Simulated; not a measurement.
# Se6Gd2Ba2Au2, a composed functional: a self-consistent calculation at fixed positions

Program: an electronic-structure code (development build), plane waves with its own PAW datasets. The cell matches entry 1510592 of the Crystallography Open Database, at 1.030 times its volume per atom.

## Input

Lengths are in Å, energies in eV and positions fractional. Keys for the starting density, mixing and convergence are left out.

```yaml
crystal:
  lattice:
    - [2.12705165, 7.08815218, 0.0]
    - [2.12705165, -7.08815218, 0.0]
    - [0.0, 0.0, -10.76352776]
  atoms:
    - { symbol: Se, position: [0.36044, 0.63956, 0.94863] }
    - { symbol: Se, position: [0.63956, 0.36044, 0.44863] }
    - { symbol: Se, position: [0.63956, 0.36044, 0.05137] }
    - { symbol: Se, position: [0.36044, 0.63956, 0.55137] }
    - { symbol: Gd, position: [0.0, 0.0, 0.0] }
    - { symbol: Gd, position: [0.0, 0.0, 0.5] }
    - { symbol: Ba, position: [0.75136, 0.24864, 0.75] }
    - { symbol: Ba, position: [0.24864, 0.75136, 0.25] }
    - { symbol: Se, position: [0.07916, 0.92084, 0.75] }
    - { symbol: Se, position: [0.92084, 0.07916, 0.25] }
    - { symbol: Au, position: [0.46505, 0.53495, 0.75] }
    - { symbol: Au, position: [0.53495, 0.46505, 0.25] }
kpoints:
  mp_grid: { grid: [5, 5, 2], shift: [0.0, 0.0, 0.0] }
magnetization:
  spin_polarized: false
scf:
  occupations: { method: fermi_dirac }
  lower_state_search: "off"
hamiltonian:
  pseudopotentials: { kind: paw }
  xc:
    exchange: { pbe: { weight: 1.0, kappa: 1.259, mu: 0.2484 } }
    correlation: lda
basis:
  ecutwfc: 420
```

## Result

- Free energy: -90771.1962 eV per cell, -7564.2663 eV per atom (its zero depends on the PAW datasets)
- Energy extrapolated to zero smearing: -90770.9497 eV per cell
- Valence electrons: 190
- k-points at the start of the run: 18
- Spin: not polarised

Electrons near each atom are the smooth valence density's integral over a sphere (radii in Å: Se 1.40, Gd 1.40, Ba 1.40, Au 1.40). The spheres may overlap, only waves up to 11 Å⁻¹ are summed, and the values aren't ionic charges.

| Atom | Electrons |
|---|---|
| Se 1 | 15.15 |
| Se 2 | 15.15 |
| Se 3 | 15.15 |
| Se 4 | 15.15 |
| Gd 5 | 15.79 |
| Gd 6 | 15.79 |
| Ba 7 | 7.36 |
| Ba 8 | 7.36 |
| Se 9 | 15.19 |
| Se 10 | 15.19 |
| Au 11 | 17.93 |
| Au 12 | 17.93 |

Long-wave Fourier components of the smooth valence density, as its integral over the cell times exp(-iG·r), in electrons:

| h k l | d, Å | Re | Im |
|---|---|---|---|
| 1 -1 0 | 7.088 | 52.7 | 0.00 |
| 1 -1 1 | 5.920 | -8.23 | 0.00 |
| 1 -1 -1 | 5.920 | 8.23 | 0.00 |
| 0 0 2 | 5.382 | 0.55 | 0.00 |
| 1 -1 2 | 4.286 | -11.0 | 0.00 |
| 1 -1 -2 | 4.286 | -11.0 | 0.00 |
| 0 1 0 | 4.075 | -12.6 | 0.00 |
| 1 0 0 | 4.075 | -12.6 | 0.00 |
| 0 1 1 | 3.811 | -20.5 | 0.00 |
| 0 1 -1 | 3.811 | 20.5 | 0.00 |
| 1 0 1 | 3.811 | 20.5 | 0.00 |
| 1 0 -1 | 3.811 | -20.5 | 0.00 |
| 2 -2 0 | 3.544 | -5.28 | 0.00 |
| 2 -2 1 | 3.366 | 7.37 | 0.00 |

This state isn't known to be the ground state.
